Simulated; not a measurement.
# W2Mg2H, LDA with spin-orbit coupling: a self-consistent calculation at fixed positions

Program: an electronic-structure code (development build), plane waves with its own PAW datasets. The cell is a crystal's, with a point defect. It was generated, and needn't be a real material.

## Input

Lengths are in Å, energies in eV and positions fractional. Keys for the starting density, mixing and convergence are left out.

```yaml
crystal:
  lattice:
    - [4.897753, 0.047113, 0.040611]
    - [0.056978, 5.897821, 0.079729]
    - [0.072352, 0.069589, 5.149333]
  atoms:
    - { symbol: W, position: [0.014628, 0.172427, 0.274997], spin: 1, spin_axis: [0.99992, 0.00962, 0.00829] }
    - { symbol: W, position: [0.991544, 0.803382, 0.756587], spin: 1, spin_axis: [0.99992, 0.00962, 0.00829] }
    - { symbol: Mg, position: [0.497892, 0.68275, 0.269575] }
    - { symbol: Mg, position: [0.487414, 0.326552, 0.73006] }
    - { symbol: H, position: [0.389481, 0.052804, 0.507276] }
kpoints:
  mp_grid: { grid: [4, 3, 4], shift: [0.0, 0.0, 0.5] }
magnetization:
  noncollinear: true
  spin_orbit: true
scf:
  occupations: { method: methfessel_paxton, width: 0.0117 }
hamiltonian:
  pseudopotentials: { kind: paw_fr }
  xc: lda
basis:
  ecutwfc: 420
```

## Result

- Free energy: -24112.5809 eV per cell, -4822.5162 eV per atom (its zero depends on the PAW datasets)
- Energy extrapolated to zero smearing: -24112.5809 eV per cell
- Valence electrons: 49
- k-points at the start of the run: 48
- Spin: spinor wavefunctions
- Total spin moment of the cell: about (0.1, -0.2, -0.1) μB

Electrons near each atom are the smooth valence density's integral over a sphere (radii in Å: W 1.40, Mg 1.40, H 0.66). The spheres may overlap, only waves up to 11 Å⁻¹ are summed, and the values aren't ionic charges. The spin moments are the program's own, under a smooth weight round each atom that overlaps its neighbours', so an atom can show some of a neighbour's spin and they needn't add up to the total.

| Atom | Electrons | Spin moment (x, y, z), μB |
|---|---|---|
| W 1 | 11.79 | -0.31, 1.01, 1.02 |
| W 2 | 11.78 | 0.35, -1.11, -1.12 |
| Mg 3 | 8.61 | 0.00, 0.00, 0.00 |
| Mg 4 | 8.66 | 0.00, 0.01, 0.01 |
| H 5 | 0.53 | -0.01, 0.02, 0.02 |

Long-wave Fourier components of the smooth valence density, as its integral over the cell times exp(-iG·r), in electrons:

| h k l | d, Å | Re | Im |
|---|---|---|---|
| 0 1 0 | 5.895 | 2.46 | 0.64 |
| 0 0 1 | 5.147 | -4.28 | 0.18 |
| 1 0 0 | 4.896 | 3.93 | -1.74 |
| 0 1 1 | 3.930 | -3.32 | 0.29 |
| 0 1 -1 | 3.827 | 2.27 | 3.49 |
| 1 1 0 | 3.802 | 11.7 | 0.20 |
| 1 -1 0 | 3.732 | 15.1 | -0.92 |
| 1 0 1 | 3.587 | 0.69 | 0.81 |
| 1 0 -1 | 3.509 | 2.15 | 0.58 |
| 1 1 1 | 3.109 | -27.3 | 0.56 |
| 1 -1 -1 | 3.022 | -26.0 | -0.42 |
| 1 -1 1 | 3.021 | 23.9 | -0.99 |
| 1 1 -1 | 3.009 | 25.7 | 2.45 |
| 0 2 0 | 2.948 | -17.5 | -1.37 |

This state isn't known to be the ground state.
